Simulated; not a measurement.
# Mg2Bi4O8, a composed functional: a self-consistent calculation at fixed positions

Program: an electronic-structure code (development build), plane waves with its own PAW datasets. The cell is a known structure type with other elements put in, at an estimated volume, with no exact symmetry. It was generated, and needn't be a real material.

## Input

Lengths are in Å, energies in eV and positions fractional. Keys for the starting density, mixing and convergence are left out.

```yaml
crystal:
  lattice:
    - [-0.04622469, 4.80904592, 4.86314895]
    - [4.49982252, 0.09978989, 4.71713437]
    - [4.47848642, 4.64169524, 0.12112599]
  atoms:
    - { symbol: Mg, position: [0.112129, 0.122239, 0.125042] }
    - { symbol: Mg, position: [0.884144, 0.880576, 0.878059] }
    - { symbol: Bi, position: [0.527321, 0.492957, 0.498542] }
    - { symbol: Bi, position: [0.972067, 0.508683, 0.502288] }
    - { symbol: Bi, position: [0.495653, 0.49049, 0.99661] }
    - { symbol: Bi, position: [0.469552, 0.047448, 0.478985] }
    - { symbol: O, position: [0.283934, 0.261385, 0.247827] }
    - { symbol: O, position: [0.275691, 0.786297, 0.727926] }
    - { symbol: O, position: [0.267354, 0.224956, 0.735395] }
    - { symbol: O, position: [0.747327, 0.301871, 0.728372] }
    - { symbol: O, position: [0.673447, 0.327882, 0.280001] }
    - { symbol: O, position: [0.6876, 0.793734, 0.750964] }
    - { symbol: O, position: [0.221637, 0.745846, 0.266245] }
    - { symbol: O, position: [0.732408, 0.691301, 0.339233] }
kpoints:
  mp_grid: { grid: [4, 4, 4], shift: [0.0, 0.0, 0.0] }
magnetization:
  spin_polarized: false
scf:
  occupations: { method: cold, width: 0.2216 }
  lower_state_search: "off"
hamiltonian:
  pseudopotentials: { kind: paw }
  xc: { exchange: r2scan, correlation: pbesol }
basis:
  ecutwfc: 500
```

## Result

- Free energy: -58109.4507 eV per cell, -4150.6750 eV per atom (its zero depends on the PAW datasets)
- Energy extrapolated to zero smearing: -58109.4507 eV per cell
- Valence electrons: 128
- k-points at the start of the run: 36
- Spin: not polarised

Electrons near each atom are the smooth valence density's integral over a sphere (radii in Å: Mg 1.40, Bi 1.40, O 0.95). The spheres may overlap, only waves up to 11 Å⁻¹ are summed, and the values aren't ionic charges.

| Atom | Electrons |
|---|---|
| Mg 1 | 9.06 |
| Mg 2 | 8.76 |
| Bi 3 | 13.80 |
| Bi 4 | 13.24 |
| Bi 5 | 13.06 |
| Bi 6 | 13.40 |
| O 7 | 5.92 |
| O 8 | 5.77 |
| O 9 | 5.83 |
| O 10 | 5.94 |
| O 11 | 6.03 |
| O 12 | 5.69 |
| O 13 | 5.72 |
| O 14 | 6.01 |

Long-wave Fourier components of the smooth valence density, as its integral over the cell times exp(-iG·r), in electrons:

| h k l | d, Å | Re | Im |
|---|---|---|---|
| 1 0 0 | 5.487 | -17.9 | 0.60 |
| 1 1 1 | 5.414 | 18.1 | 3.70 |
| 0 1 0 | 5.270 | -14.7 | -3.62 |
| 0 0 1 | 5.237 | -17.7 | -0.28 |
| 1 1 0 | 4.724 | 1.69 | -5.08 |
| 1 0 1 | 4.670 | 0.51 | -3.83 |
| 0 1 1 | 4.512 | 1.90 | 5.14 |
| 2 1 1 | 3.419 | -16.5 | -4.60 |
| 1 0 -1 | 3.271 | 16.0 | -4.47 |
| 1 -1 0 | 3.268 | 16.5 | -14.5 |
| 1 2 1 | 3.255 | -13.4 | -6.25 |
| 0 1 -1 | 3.231 | 17.1 | -4.14 |
| 1 1 2 | 3.221 | -15.2 | -1.88 |
| 2 1 0 | 2.886 | -17.0 | 0.41 |

This state isn't known to be the ground state.
